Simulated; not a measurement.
# K4H4O4, PBE: a self-consistent calculation at fixed positions

Program: an electronic-structure code (development build), plane waves with its own PAW datasets. The cell is a slab in vacuum. It was generated, and needn't be a real material.

## Input

Lengths are in Å, energies in eV and positions fractional. Keys for the starting density, mixing and convergence are left out.

```yaml
crystal:
  lattice:
    - [5.950488, 0.0, 0.0]
    - [2.448988, 7.49115, 0.0]
    - [0.0, 0.0, 15.750503]
  atoms:
    - { symbol: K, position: [0.248596, 0.047899, 0.0622] }
    - { symbol: K, position: [0.268087, 0.434443, 0.192141] }
    - { symbol: K, position: [0.780759, 0.926303, 0.188812] }
    - { symbol: K, position: [0.745569, 0.553741, 0.060041] }
    - { symbol: H, position: [0.692949, 0.235151, 0.035058] }
    - { symbol: H, position: [0.820638, 0.256948, 0.164172] }
    - { symbol: H, position: [0.32086, 0.754123, 0.220437] }
    - { symbol: H, position: [0.209344, 0.727913, 0.093674] }
    - { symbol: O, position: [0.555702, 0.207473, 0.066317] }
    - { symbol: O, position: [0.957032, 0.281864, 0.192941] }
    - { symbol: O, position: [0.457752, 0.775726, 0.188667] }
    - { symbol: O, position: [0.058175, 0.709351, 0.060984] }
kpoints:
  mp_grid: { grid: [3, 3, 1], shift: [0.5, 0.5, 0.0] }
magnetization:
  spin_polarized: false
scf:
  occupations: { method: fermi_dirac }
  lower_state_search: "off"
hamiltonian:
  pseudopotentials: { kind: paw }
  xc: pbe
basis:
  ecutwfc: 420
```

## Result

- Free energy: -8487.7935 eV per cell, -707.3161 eV per atom (its zero depends on the PAW datasets)
- Energy extrapolated to zero smearing: -8487.7935 eV per cell
- Valence electrons: 64
- k-points at the start of the run: 5
- Spin: not polarised

Electrons near each atom are the smooth valence density's integral over a sphere (radii in Å: K 1.40, H 0.66, O 0.95). The spheres may overlap, only waves up to 11 Å⁻¹ are summed, and the values aren't ionic charges.

| Atom | Electrons |
|---|---|
| K 1 | 7.84 |
| K 2 | 7.84 |
| K 3 | 7.84 |
| K 4 | 7.84 |
| H 5 | 0.92 |
| H 6 | 0.99 |
| H 7 | 0.96 |
| H 8 | 0.83 |
| O 9 | 5.69 |
| O 10 | 5.72 |
| O 11 | 5.71 |
| O 12 | 5.65 |

Long-wave Fourier components of the smooth valence density, as its integral over the cell times exp(-iG·r), in electrons:

| h k l | d, Å | Re | Im |
|---|---|---|---|
| 0 0 1 | 15.751 | 40.5 | -41.2 |
| 0 0 2 | 7.875 | -0.80 | -41.1 |
| 0 1 0 | 7.491 | -0.31 | 0.67 |
| 0 1 1 | 6.765 | 0.53 | 0.69 |
| 0 1 -1 | 6.765 | -0.42 | 0.08 |
| 1 0 0 | 5.656 | 0.39 | -0.19 |
| 0 1 2 | 5.428 | 0.86 | -0.28 |
| 0 1 -2 | 5.428 | 0.00 | 0.06 |
| 1 1 0 | 5.391 | -3.34 | -0.02 |
| 1 0 1 | 5.323 | -0.36 | -0.19 |
| 1 0 -1 | 5.323 | 0.45 | 0.58 |
| 0 0 3 | 5.250 | -14.0 | -13.2 |
| 1 1 1 | 5.100 | -1.64 | 1.65 |
| 1 1 -1 | 5.100 | -2.73 | -2.55 |

This state isn't known to be the ground state.
